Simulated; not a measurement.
# Fe12Lu6C12, BLYP: a self-consistent calculation at fixed positions

Program: an electronic-structure code (development build), plane waves with its own PAW datasets. The cell is a slab in vacuum. It was generated, and needn't be a real material.

## Input

Lengths are in Å, energies in eV and positions fractional. Keys for the starting density, mixing and convergence are left out.

```yaml
crystal:
  lattice:
    - [3.451804, 0.0, 0.0]
    - [1.712916, -5.083391, 0.0]
    - [0.0, 0.0, 36.36547707]
  atoms:
    - { symbol: Fe, position: [0.796601, 0.273796, 0.30380671] }
    - { symbol: Fe, position: [0.93859, 0.073462, 0.3971429] }
    - { symbol: Fe, position: [0.960449, 0.80459, 0.48528037] }
    - { symbol: Fe, position: [0.027099, 0.569732, 0.57423006] }
    - { symbol: Fe, position: [0.218608, 0.254649, 0.67037749] }
    - { symbol: Fe, position: [0.241754, 0.07209, 0.76626183] }
    - { symbol: Fe, position: [0.241955, 0.420994, 0.25759021] }
    - { symbol: Fe, position: [0.351927, 0.19579, 0.35068216] }
    - { symbol: Fe, position: [0.41574, 0.925221, 0.44065472] }
    - { symbol: Fe, position: [0.531344, 0.658273, 0.53585387] }
    - { symbol: Fe, position: [0.682411, 0.420605, 0.61922372] }
    - { symbol: Fe, position: [0.724489, 0.153974, 0.71400651] }
    - { symbol: Lu, position: [0.98883, 0.957217, 0.23373817] }
    - { symbol: Lu, position: [0.141981, 0.695624, 0.32777922] }
    - { symbol: Lu, position: [0.21439, 0.433303, 0.41701906] }
    - { symbol: Lu, position: [0.340837, 0.220003, 0.51199937] }
    - { symbol: Lu, position: [0.402077, 0.986078, 0.60180719] }
    - { symbol: Lu, position: [0.444162, 0.756027, 0.69904059] }
    - { symbol: C, position: [0.689777, 0.608264, 0.2725299] }
    - { symbol: C, position: [0.742328, 0.389785, 0.35622923] }
    - { symbol: C, position: [0.793297, 0.097201, 0.4492425] }
    - { symbol: C, position: [0.906604, 0.845056, 0.54555549] }
    - { symbol: C, position: [0.014473, 0.636919, 0.63604849] }
    - { symbol: C, position: [0.987837, 0.386207, 0.72238202] }
    - { symbol: C, position: [0.451751, 0.083192, 0.28522798] }
    - { symbol: C, position: [0.524941, 0.818221, 0.37862647] }
    - { symbol: C, position: [0.68058, 0.555487, 0.47756546] }
    - { symbol: C, position: [0.696961, 0.350126, 0.56842892] }
    - { symbol: C, position: [0.809802, 0.038886, 0.66186266] }
    - { symbol: C, position: [0.866392, 0.868338, 0.7507394] }
kpoints:
  mp_grid: { grid: [6, 4, 1], shift: [0.0, 0.0, 0.0] }
magnetization:
  spin_polarized: false
scf:
  occupations: { method: fermi_dirac }
  lower_state_search: "off"
hamiltonian:
  pseudopotentials: { kind: paw }
  xc: blyp
efield:
  axis: 3
  dipole_correction: true
basis:
  ecutwfc: 420
```

## Result

- Free energy: -145404.3237 eV per cell, -4846.8108 eV per atom (its zero depends on the PAW datasets)
- Energy extrapolated to zero smearing: -145403.8621 eV per cell
- Valence electrons: 390
- k-points at the start of the run: 14
- Spin: not polarised

Electrons near each atom are the smooth valence density's integral over a sphere (radii in Å: Fe 1.40, Lu 1.40, C 1.06). The spheres may overlap, only waves up to 11 Å⁻¹ are summed, and the values aren't ionic charges.

| Atom | Electrons |
|---|---|
| Fe 1 | 16.56 |
| Fe 2 | 16.46 |
| Fe 3 | 16.40 |
| Fe 4 | 17.12 |
| Fe 5 | 16.30 |
| Fe 6 | 15.55 |
| Fe 7 | 16.16 |
| Fe 8 | 16.45 |
| Fe 9 | 16.51 |
| Fe 10 | 16.80 |
| Fe 11 | 16.38 |
| Fe 12 | 16.83 |
| Lu 13 | 22.79 |
| Lu 14 | 23.04 |
| Lu 15 | 23.07 |
| Lu 16 | 22.96 |
| Lu 17 | 22.97 |
| Lu 18 | 23.01 |
| C 19 | 3.66 |
| C 20 | 3.82 |
| C 21 | 3.93 |
| C 22 | 3.99 |
| C 23 | 3.56 |
| C 24 | 3.72 |
| C 25 | 3.67 |
| C 26 | 3.55 |
| C 27 | 3.62 |
| C 28 | 3.93 |
| C 29 | 3.70 |
| C 30 | 3.58 |

Long-wave Fourier components of the smooth valence density, as its integral over the cell times exp(-iG·r), in electrons:

| h k l | d, Å | Re | Im |
|---|---|---|---|
| 0 0 1 | 36.365 | -221 | -11.0 |
| 0 0 2 | 18.183 | -33.8 | -2.17 |
| 0 0 3 | 12.122 | 60.5 | 9.88 |
| 0 0 4 | 9.091 | 30.7 | 2.42 |
| 0 0 5 | 7.273 | -22.2 | -0.45 |
| 0 0 6 | 6.061 | -30.1 | -18.0 |
| 0 0 7 | 5.195 | 16.9 | 9.27 |
| 0 1 0 | 5.083 | 26.7 | -19.3 |
| 0 1 1 | 5.034 | -1.80 | 18.2 |
| 0 1 -1 | 5.034 | 5.03 | -6.75 |
| 0 1 2 | 4.896 | -9.52 | 17.5 |
| 0 1 -2 | 4.896 | -34.4 | 15.2 |
| 0 1 3 | 4.688 | -23.9 | -48.3 |
| 0 1 -3 | 4.688 | -0.18 | 6.92 |

This state isn't known to be the ground state.
